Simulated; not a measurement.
# Cr6Ru3B6, r2SCAN: a self-consistent calculation at fixed positions

Program: an electronic-structure code (development build), plane waves with its own PAW datasets. The cell is a slab in vacuum. It was generated, and needn't be a real material.

## Input

Lengths are in Å, energies in eV and positions fractional. Keys for the starting density, mixing and convergence are left out.

```yaml
crystal:
  lattice:
    - [5.698997, 0.0, 0.0]
    - [0.743258, -2.832201, 0.0]
    - [0.0, 0.0, 21.242717]
  atoms:
    - { symbol: Cr, position: [0.702576, 0.213339, 0.119335] }
    - { symbol: Cr, position: [0.724571, 0.229327, 0.245426] }
    - { symbol: Cr, position: [0.708236, 0.34251, 0.388751] }
    - { symbol: Cr, position: [0.322397, 0.86745, 0.105681] }
    - { symbol: Cr, position: [0.29589, 0.943087, 0.241611] }
    - { symbol: Cr, position: [0.310016, 0.919585, 0.385953] }
    - { symbol: Ru, position: [0.014758, 0.529627, 0.031101] }
    - { symbol: Ru, position: [0.995444, 0.579851, 0.175209] }
    - { symbol: Ru, position: [0.000352, 0.597351, 0.324463] }
    - { symbol: B, position: [0.403893, 0.327004, 0.026685] }
    - { symbol: B, position: [0.426432, 0.361209, 0.179369] }
    - { symbol: B, position: [0.405517, 0.378435, 0.322232] }
    - { symbol: B, position: [0.605241, 0.774061, 0.036584] }
    - { symbol: B, position: [0.607057, 0.76858, 0.178237] }
    - { symbol: B, position: [0.609872, 0.809371, 0.31087] }
kpoints:
  mp_grid: { grid: [3, 6, 1], shift: [0.0, 0.0, 0.0] }
magnetization:
  spin_polarized: false
scf:
  occupations: { method: cold, width: 0.1142 }
  lower_state_search: "off"
hamiltonian:
  pseudopotentials: { kind: paw }
  xc: r2scan
basis:
  ecutwfc: 500
```

## Result

- Free energy: -38900.9245 eV per cell, -2593.3950 eV per atom (its zero depends on the PAW datasets)
- Energy extrapolated to zero smearing: -38900.9261 eV per cell
- Valence electrons: 150
- k-points at the start of the run: 10
- Spin: not polarised

Electrons near each atom are the smooth valence density's integral over a sphere (radii in Å: Cr 1.40, Ru 1.40, B 1.15). The spheres may overlap, only waves up to 11 Å⁻¹ are summed, and the values aren't ionic charges.

| Atom | Electrons |
|---|---|
| Cr 1 | 14.38 |
| Cr 2 | 14.23 |
| Cr 3 | 13.52 |
| Cr 4 | 13.98 |
| Cr 5 | 14.00 |
| Cr 6 | 13.65 |
| Ru 7 | 14.99 |
| Ru 8 | 15.50 |
| Ru 9 | 15.42 |
| B 10 | 2.89 |
| B 11 | 3.66 |
| B 12 | 3.35 |
| B 13 | 2.94 |
| B 14 | 3.81 |
| B 15 | 3.38 |

Long-wave Fourier components of the smooth valence density, as its integral over the cell times exp(-iG·r), in electrons:

| h k l | d, Å | Re | Im |
|---|---|---|---|
| 0 0 1 | 21.243 | 22.6 | -107 |
| 0 0 2 | 10.621 | -24.6 | -10.4 |
| 0 0 3 | 7.081 | 13.3 | -21.5 |
| 1 0 0 | 5.512 | 6.93 | 1.32 |
| 1 0 1 | 5.336 | 10.4 | -4.43 |
| 1 0 -1 | 5.336 | 5.54 | 1.30 |
| 0 0 4 | 5.311 | -18.8 | -9.03 |
| 1 0 2 | 4.893 | 1.03 | -5.22 |
| 1 0 -2 | 4.893 | 0.07 | -1.74 |
| 1 0 3 | 4.350 | 7.37 | 1.52 |
| 1 0 -3 | 4.350 | 10.3 | -9.29 |
| 0 0 5 | 4.248 | 13.6 | 3.44 |
| 1 0 4 | 3.825 | 5.27 | -8.69 |
| 1 0 -4 | 3.825 | 13.2 | 4.46 |

This state isn't known to be the ground state.
